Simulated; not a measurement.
# Os4Th2, r2SCAN with spin-orbit coupling: a self-consistent calculation at fixed positions

Program: an electronic-structure code (development build), plane waves with its own PAW datasets. The cell matches entry 1539218 of the Crystallography Open Database, at 0.997 times its volume per atom.

## Input

Lengths are in Å, energies in eV and positions fractional. Keys for the starting density, mixing and convergence are left out.

```yaml
crystal:
  lattice:
    - [0.0, 3.847756, 3.847756]
    - [3.847756, 0.0, 3.847756]
    - [3.847756, 3.847756, 0.0]
  atoms:
    - { symbol: Os, position: [0.625, 0.625, 0.625], spin: 2, spin_axis: [0.33894, -0.64098, -0.68867] }
    - { symbol: Os, position: [0.125, 0.625, 0.625], spin: 2, spin_axis: [0.33894, -0.64098, -0.68867] }
    - { symbol: Os, position: [0.625, 0.625, 0.125], spin: 2, spin_axis: [0.33894, -0.64098, -0.68867] }
    - { symbol: Os, position: [0.625, 0.125, 0.625], spin: 2, spin_axis: [0.33894, -0.64098, -0.68867] }
    - { symbol: Th, position: [0.0, 0.0, 0.0] }
    - { symbol: Th, position: [0.25, 0.25, 0.25] }
kpoints:
  mp_grid: { grid: [4, 4, 4], shift: [0.0, 0.0, 0.0] }
magnetization:
  noncollinear: true
  spin_orbit: true
scf:
  occupations: { method: fermi_dirac }
hamiltonian:
  pseudopotentials: { kind: paw_fr }
  xc: r2scan
basis:
  ecutwfc: 500
```

## Result

- Free energy: -71920.4400 eV per cell, -11986.7400 eV per atom (its zero depends on the PAW datasets)
- Energy extrapolated to zero smearing: -71920.3578 eV per cell
- Valence electrons: 88
- k-points at the start of the run: 36
- Spin: spinor wavefunctions, with every site's spin moment under 0.01 μB

Electrons near each atom are the smooth valence density's integral over a sphere (radii in Å: Os 1.40, Th 1.40). The spheres may overlap, only waves up to 11 Å⁻¹ are summed, and the values aren't ionic charges.

| Atom | Electrons |
|---|---|
| Os 1 | 14.99 |
| Os 2 | 14.99 |
| Os 3 | 14.99 |
| Os 4 | 14.99 |
| Th 5 | 8.68 |
| Th 6 | 8.68 |

Long-wave Fourier components of the smooth valence density, as its integral over the cell times exp(-iG·r), in electrons:

| h k l | d, Å | Re | Im |
|---|---|---|---|
| 0 0 1 | 4.443 | -10.4 | 10.4 |
| 0 1 0 | 4.443 | -10.4 | 10.4 |
| 1 0 0 | 4.443 | -10.4 | 10.4 |
| 1 1 1 | 4.443 | -10.4 | -10.4 |
| 1 2 1 | 2.721 | 5.92 | 0.00 |
| 2 1 1 | 2.721 | 5.92 | 0.00 |
| 0 1 -1 | 2.721 | 5.92 | 0.00 |
| 1 0 -1 | 2.721 | 5.92 | 0.00 |
| 1 1 2 | 2.721 | 5.92 | 0.00 |
| 1 -1 0 | 2.721 | 5.92 | 0.00 |
| 0 1 2 | 2.320 | 11.2 | 11.2 |
| 0 2 1 | 2.320 | 11.2 | 11.2 |
| 1 0 2 | 2.320 | 11.2 | 11.2 |
| 1 2 2 | 2.320 | 11.2 | -11.2 |

This state isn't known to be the ground state.
